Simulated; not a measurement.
# F12Pt2Mn2, PBE +U: a self-consistent calculation at fixed positions

Program: an electronic-structure code (development build), plane waves with its own PAW datasets. The cell matches entry 1536610 of the Crystallography Open Database, at 1.024 times its volume per atom.

## Input

Lengths are in Å, energies in eV and positions fractional. Keys for the starting density, mixing and convergence are left out.

```yaml
crystal:
  lattice:
    - [2.56494488, 1.48087521, 4.78050295]
    - [-2.56494488, 1.48087521, 4.78050295]
    - [0.0, -5.92348069, 9.5610059]
  atoms:
    - { symbol: F, position: [0.239, 0.649, 0.436] }
    - { symbol: F, position: [0.239, 0.649, 0.936] }
    - { symbol: F, position: [0.872, 0.239, 0.3245] }
    - { symbol: F, position: [0.872, 0.239, 0.8245] }
    - { symbol: F, position: [0.649, 0.872, 0.1195] }
    - { symbol: F, position: [0.649, 0.872, 0.6195] }
    - { symbol: F, position: [0.761, 0.351, 0.064] }
    - { symbol: F, position: [0.761, 0.351, 0.564] }
    - { symbol: F, position: [0.128, 0.761, 0.1755] }
    - { symbol: F, position: [0.128, 0.761, 0.6755] }
    - { symbol: F, position: [0.351, 0.128, 0.3805] }
    - { symbol: F, position: [0.351, 0.128, 0.8805] }
    - { symbol: Pt, position: [0.0, 0.0, 0.0] }
    - { symbol: Pt, position: [0.0, 0.0, 0.5] }
    - { symbol: Mn, position: [0.5, 0.5, 0.25], spin: 4.5 }
    - { symbol: Mn, position: [0.5, 0.5, 0.75], spin: -4.5 }
kpoints:
  mp_grid: { grid: [4, 4, 2], shift: [0.0, 0.0, 0.5] }
magnetization:
  spin_polarized: true
scf:
  occupations: { method: fermi_dirac, width: 0.0718 }
hamiltonian:
  pseudopotentials: { kind: paw }
  xc: pbe
  hubbard: { projectors: atomic, sites: [{ species: Mn, l: d, u_eff: 1.66 }] }
basis:
  ecutwfc: 420
```

## Result

- Free energy: -42537.8026 eV per cell, -2658.6127 eV per atom (its zero depends on the PAW datasets)
- Energy extrapolated to zero smearing: -42537.8026 eV per cell
- Valence electrons: 150
- k-points at the start of the run: 16
- Spin: collinear
- Total spin moment of the cell: about 0.0 μB

Electrons near each atom are the smooth valence density's integral over a sphere (radii in Å: F 0.96, Pt 1.40, Mn 1.40). The spheres may overlap, only waves up to 11 Å⁻¹ are summed, and the values aren't ionic charges. The spin moments are the program's own, from other spheres that don't overlap.

| Atom | Electrons | Spin moment, μB |
|---|---|---|
| F 1 | 6.76 | 0.01 |
| F 2 | 6.76 | -0.01 |
| F 3 | 6.76 | 0.01 |
| F 4 | 6.76 | -0.01 |
| F 5 | 6.76 | 0.01 |
| F 6 | 6.76 | -0.01 |
| F 7 | 6.76 | 0.01 |
| F 8 | 6.76 | -0.01 |
| F 9 | 6.76 | 0.01 |
| F 10 | 6.76 | -0.01 |
| F 11 | 6.76 | 0.01 |
| F 12 | 6.76 | -0.01 |
| Pt 13 | 17.84 | 0.00 |
| Pt 14 | 17.84 | 0.00 |
| Mn 15 | 14.21 | 4.08 |
| Mn 16 | 14.21 | -4.08 |

Long-wave Fourier components of the smooth valence density, as its integral over the cell times exp(-iG·r), in electrons:

| h k l | d, Å | Re | Im |
|---|---|---|---|
| 1 1 2 | 4.780 | 8.25 | 0.00 |
| 0 1 0 | 4.244 | 7.02 | 0.00 |
| 1 0 0 | 4.244 | 7.02 | 0.00 |
| 0 0 2 | 4.244 | 7.02 | 0.00 |
| 1 1 0 | 3.777 | 60.7 | 0.00 |
| 0 1 2 | 3.777 | 60.7 | 0.00 |
| 1 0 2 | 3.777 | 60.7 | 0.00 |
| 1 2 2 | 2.790 | 28.6 | 0.00 |
| 2 1 2 | 2.790 | 28.6 | 0.00 |
| 1 1 4 | 2.790 | 28.6 | 0.00 |
| 0 1 -2 | 2.565 | 10.2 | 0.00 |
| 1 0 -2 | 2.565 | 10.2 | 0.00 |
| 1 -1 0 | 2.565 | 10.2 | 0.00 |
| 2 2 2 | 2.410 | -2.92 | 0.00 |

This state isn't known to be the ground state.
